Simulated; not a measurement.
# C4B2N2, PBE: a self-consistent calculation at fixed positions

Program: an electronic-structure code (development build), plane waves with its own PAW datasets. The cell is strained, with displaced atoms. It was generated, and needn't be a real material.

## Input

Lengths are in Å, energies in eV and positions fractional. Keys for the starting density, mixing and convergence are left out.

```yaml
crystal:
  lattice:
    - [3.620915, 0.021609, -0.004234]
    - [0.021883, 3.633552, 0.017065]
    - [-0.004233, 0.016848, 3.578296]
  atoms:
    - { symbol: C, position: [0.499721, 0.248086, 0.247594] }
    - { symbol: C, position: [0.49784, 0.740486, 0.747291] }
    - { symbol: B, position: [0.011324, 0.731193, 0.2347] }
    - { symbol: B, position: [0.985703, 0.261608, 0.736697] }
    - { symbol: "N", position: [0.263705, 0.00296, 0.001386] }
    - { symbol: "N", position: [0.755093, 0.984187, 0.488067] }
    - { symbol: C, position: [0.742993, 0.498098, 0.024898] }
    - { symbol: C, position: [0.251886, 0.493105, 0.495106] }
kpoints:
  mp_grid: { grid: [5, 5, 5], shift: [0.5, 0.0, 0.0] }
magnetization:
  spin_polarized: false
scf:
  occupations: { method: fermi_dirac }
  lower_state_search: "off"
hamiltonian:
  pseudopotentials: { kind: paw }
  xc: pbe
basis:
  ecutwfc: 420
```

## Result

- Free energy: -2083.7236 eV per cell, -260.4655 eV per atom (its zero depends on the PAW datasets)
- Energy extrapolated to zero smearing: -2083.7236 eV per cell
- Valence electrons: 32
- k-points at the start of the run: 63
- Spin: not polarised

Electrons near each atom are the smooth valence density's integral over a sphere (radii in Å: C 1.06, B 1.15, N 1.02). The spheres may overlap, only waves up to 11 Å⁻¹ are summed, and the values aren't ionic charges.

| Atom | Electrons |
|---|---|
| C 1 | 4.62 |
| C 2 | 4.41 |
| B 3 | 4.43 |
| B 4 | 4.10 |
| N 5 | 5.38 |
| N 6 | 5.36 |
| C 7 | 4.76 |
| C 8 | 4.74 |

Long-wave Fourier components of the smooth valence density, as the integral over the cell of the density times exp(-iG·r), in electrons:

| h k l | d, Å | Re | Im |
|---|---|---|---|
| 0 1 0 | 3.633 | 1.25 | 0.14 |
| 1 0 0 | 3.621 | -2.03 | 0.00 |
| 0 0 1 | 3.578 | 0.00 | -0.84 |
| 1 1 0 | 2.580 | -0.42 | 0.03 |
| 0 1 1 | 2.562 | -1.36 | -0.09 |
| 1 -1 0 | 2.549 | 0.02 | -0.04 |
| 1 0 -1 | 2.548 | -0.69 | -1.61 |
| 1 0 1 | 2.542 | -0.10 | -1.62 |
| 0 1 -1 | 2.538 | 1.41 | -0.21 |
| 1 1 1 | 2.098 | 4.05 | -7.22 |
| 1 1 -1 | 2.088 | -3.92 | -7.48 |
| 1 -1 -1 | 2.084 | 3.50 | -7.66 |
| 1 -1 1 | 2.068 | -4.38 | -7.39 |
| 0 2 0 | 1.817 | 2.87 | 0.21 |

This state isn't known to be the ground state.
